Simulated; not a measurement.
# F8H6K2Au4Ba2P8, r2SCAN: a self-consistent calculation at fixed positions

Program: an electronic-structure code (development build), plane waves with its own PAW datasets. The cell is a stack of two films. It was generated, and needn't be a real material.

## Input

Lengths are in Å, energies in eV and positions fractional. Keys for the starting density, mixing and convergence are left out.

```yaml
crystal:
  lattice:
    - [5.702268, -0.010255, 0.063945]
    - [1.354589, 5.503725, 0.036731]
    - [0.191561, 0.066241, 17.159565]
  atoms:
    - { symbol: F, position: [0.415878, 0.597491, 0.274615] }
    - { symbol: F, position: [0.030764, 0.219954, 0.149537] }
    - { symbol: F, position: [0.628241, 0.849821, 0.033804] }
    - { symbol: F, position: [0.940091, 0.46518, 0.327496] }
    - { symbol: F, position: [0.153836, 0.708392, 0.096021] }
    - { symbol: F, position: [0.565002, 0.056074, 0.208434] }
    - { symbol: H, position: [0.428406, 0.501132, 0.318564] }
    - { symbol: H, position: [0.137453, 0.195252, 0.104904] }
    - { symbol: H, position: [0.50736, 0.979747, 0.034492] }
    - { symbol: H, position: [0.914581, 0.574822, 0.284984] }
    - { symbol: H, position: [0.061915, 0.707931, 0.136312] }
    - { symbol: H, position: [0.689961, 0.95238, 0.20895] }
    - { symbol: F, position: [0.306122, 0.165309, 0.03689] }
    - { symbol: F, position: [0.887105, 0.765298, 0.205921] }
    - { symbol: K, position: [0.16362, 0.046006, 0.299821] }
    - { symbol: K, position: [0.5888, 0.463609, 0.120829] }
    - { symbol: Au, position: [0.424368, 0.802092, 0.910597] }
    - { symbol: Au, position: [0.414277, 0.798877, 0.521939] }
    - { symbol: Au, position: [0.422026, 0.304107, 0.819284] }
    - { symbol: Au, position: [0.927243, 0.810039, 0.612856] }
    - { symbol: Ba, position: [0.429064, 0.800803, 0.71805] }
    - { symbol: Ba, position: [0.939397, 0.800871, 0.413882] }
    - { symbol: P, position: [0.878024, 0.616069, 0.920582] }
    - { symbol: P, position: [0.997666, 0.975666, 0.919612] }
    - { symbol: P, position: [0.616889, 0.356912, 0.508329] }
    - { symbol: P, position: [0.252688, 0.252258, 0.508409] }
    - { symbol: P, position: [0.991433, 0.493806, 0.808347] }
    - { symbol: P, position: [0.874447, 0.140945, 0.806305] }
    - { symbol: P, position: [0.750232, 0.25407, 0.617646] }
    - { symbol: P, position: [0.088811, 0.361944, 0.623421] }
kpoints:
  mp_grid: { grid: [3, 3, 1], shift: [0.0, 0.0, 0.0] }
magnetization:
  spin_polarized: false
scf:
  occupations: { method: fermi_dirac, width: 0.1182 }
  lower_state_search: "off"
hamiltonian:
  pseudopotentials: { kind: paw }
  xc: r2scan
basis:
  ecutwfc: 500
```

## Result

- Free energy: -80323.4098 eV per cell, -2677.4470 eV per atom (its zero depends on the PAW datasets)
- Energy extrapolated to zero smearing: -80323.2838 eV per cell
- Valence electrons: 216
- k-points at the start of the run: 5
- Spin: not polarised

Electrons near each atom are the smooth valence density's integral over a sphere (radii in Å: F 0.96, H 0.66, K 1.40, Au 1.40, Ba 1.40, P 1.39). The spheres may overlap, only waves up to 11 Å⁻¹ are summed, and the values aren't ionic charges.

| Atom | Electrons |
|---|---|
| F 1 | 6.85 |
| F 2 | 6.86 |
| F 3 | 6.94 |
| F 4 | 6.89 |
| F 5 | 6.92 |
| F 6 | 6.98 |
| H 7 | 1.17 |
| H 8 | 1.07 |
| H 9 | 1.41 |
| H 10 | 1.09 |
| H 11 | 1.46 |
| H 12 | 1.76 |
| F 13 | 6.75 |
| F 14 | 6.77 |
| K 15 | 7.87 |
| K 16 | 7.82 |
| Au 17 | 17.87 |
| Au 18 | 17.87 |
| Au 19 | 17.87 |
| Au 20 | 17.89 |
| Ba 21 | 7.32 |
| Ba 22 | 7.38 |
| P 23 | 4.65 |
| P 24 | 4.60 |
| P 25 | 4.79 |
| P 26 | 4.64 |
| P 27 | 4.81 |
| P 28 | 4.63 |
| P 29 | 4.91 |
| P 30 | 4.74 |

Long-wave Fourier components of the smooth valence density, as its integral over the cell times exp(-iG·r), in electrons:

| h k l | d, Å | Re | Im |
|---|---|---|---|
| 0 0 1 | 17.156 | 4.67 | 9.46 |
| 0 0 2 | 8.578 | 3.25 | -8.19 |
| 0 0 3 | 5.719 | -24.9 | 28.0 |
| 1 0 0 | 5.539 | -14.8 | -15.5 |
| 0 1 0 | 5.506 | 11.5 | 33.7 |
| 1 0 1 | 5.302 | -14.0 | -22.0 |
| 0 1 1 | 5.255 | 0.29 | -10.1 |
| 1 0 -1 | 5.240 | -23.1 | 9.34 |
| 0 1 -1 | 5.231 | 1.79 | -14.6 |
| 1 0 2 | 4.696 | 2.50 | -21.8 |
| 0 1 2 | 4.650 | 20.5 | 18.1 |
| 0 1 -2 | 4.617 | 4.86 | 32.0 |
| 1 0 -2 | 4.611 | -24.6 | 10.5 |
| 1 1 0 | 4.471 | -6.47 | -5.93 |

This state isn't known to be the ground state.
